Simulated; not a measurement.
# In11Mn4, PBE: a self-consistent calculation at fixed positions

Program: an electronic-structure code (development build), plane waves with its own PAW datasets. The cell is a known structure type with other elements put in, then strained and with its atoms displaced. It was generated, and needn't be a real material.

## Input

Lengths are in Å, energies in eV and positions fractional. Keys for the starting density, mixing and convergence are left out.

```yaml
crystal:
  lattice:
    - [6.115232, 0.029368, 0.013141]
    - [-2.723178, 9.891591, 0.255574]
    - [-1.089948, -0.071048, 5.830468]
  atoms:
    - { symbol: In, position: [0.713509, 0.342935, 0.168891] }
    - { symbol: In, position: [0.256973, 0.635021, 0.773483] }
    - { symbol: In, position: [0.032379, 0.960882, 0.045239] }
    - { symbol: In, position: [0.878505, 0.143607, 0.508741] }
    - { symbol: In, position: [0.091143, 0.868249, 0.512668] }
    - { symbol: Mn, position: [0.81898, 0.412894, 0.703581] }
    - { symbol: Mn, position: [0.161509, 0.618639, 0.258057] }
    - { symbol: In, position: [0.231503, 0.335059, 0.074619] }
    - { symbol: In, position: [0.768144, 0.675444, 0.931242] }
    - { symbol: In, position: [0.587192, 0.130754, 0.828054] }
    - { symbol: In, position: [0.478589, 0.883232, 0.169894] }
    - { symbol: Mn, position: [0.3843, 0.134531, 0.361889] }
    - { symbol: Mn, position: [0.608041, 0.871818, 0.617652] }
    - { symbol: In, position: [0.291503, 0.390294, 0.581867] }
    - { symbol: In, position: [0.628276, 0.644775, 0.360732] }
kpoints:
  mp_grid: { grid: [3, 2, 3], shift: [0.0, 0.5, 0.5] }
magnetization:
  spin_polarized: false
scf:
  occupations: { method: fermi_dirac }
  lower_state_search: "off"
hamiltonian:
  pseudopotentials: { kind: paw }
  xc: pbe
basis:
  ecutwfc: 420
```

## Result

- Free energy: -77162.6461 eV per cell, -5144.1764 eV per atom (its zero depends on the PAW datasets)
- Energy extrapolated to zero smearing: -77162.3494 eV per cell
- Valence electrons: 203
- k-points at the start of the run: 9
- Spin: not polarised

Electrons near each atom are the smooth valence density's integral over a sphere (radii in Å: In 1.40, Mn 1.40). The spheres may overlap, only waves up to 11 Å⁻¹ are summed, and the values aren't ionic charges.

| Atom | Electrons |
|---|---|
| In 1 | 11.44 |
| In 2 | 11.43 |
| In 3 | 11.40 |
| In 4 | 11.41 |
| In 5 | 11.39 |
| Mn 6 | 13.97 |
| Mn 7 | 14.04 |
| In 8 | 11.40 |
| In 9 | 11.45 |
| In 10 | 11.43 |
| In 11 | 11.46 |
| Mn 12 | 14.12 |
| Mn 13 | 14.15 |
| In 14 | 11.42 |
| In 15 | 11.47 |

Long-wave Fourier components of the smooth valence density, as its integral over the cell times exp(-iG·r), in electrons:

| h k l | d, Å | Re | Im |
|---|---|---|---|
| 0 1 0 | 9.907 | -1.76 | 4.75 |
| 0 0 1 | 5.832 | -14.1 | -5.40 |
| 1 0 0 | 5.816 | -11.1 | 0.99 |
| 1 -1 0 | 5.686 | -11.9 | 2.33 |
| 0 1 1 | 5.060 | -5.78 | -3.04 |
| 0 1 -1 | 4.993 | -8.26 | 5.87 |
| 0 2 0 | 4.953 | -5.98 | 3.88 |
| 1 1 0 | 4.537 | -7.21 | 6.03 |
| 1 0 -1 | 4.526 | 23.9 | -1.63 |
| 1 -1 -1 | 4.487 | 12.4 | -2.77 |
| 1 -2 0 | 4.357 | 14.6 | -10.2 |
| 1 1 -1 | 3.825 | 2.60 | 0.27 |
| 1 0 1 | 3.804 | -14.8 | 5.67 |
| 0 2 1 | 3.804 | -10.8 | 6.90 |

This state isn't known to be the ground state.
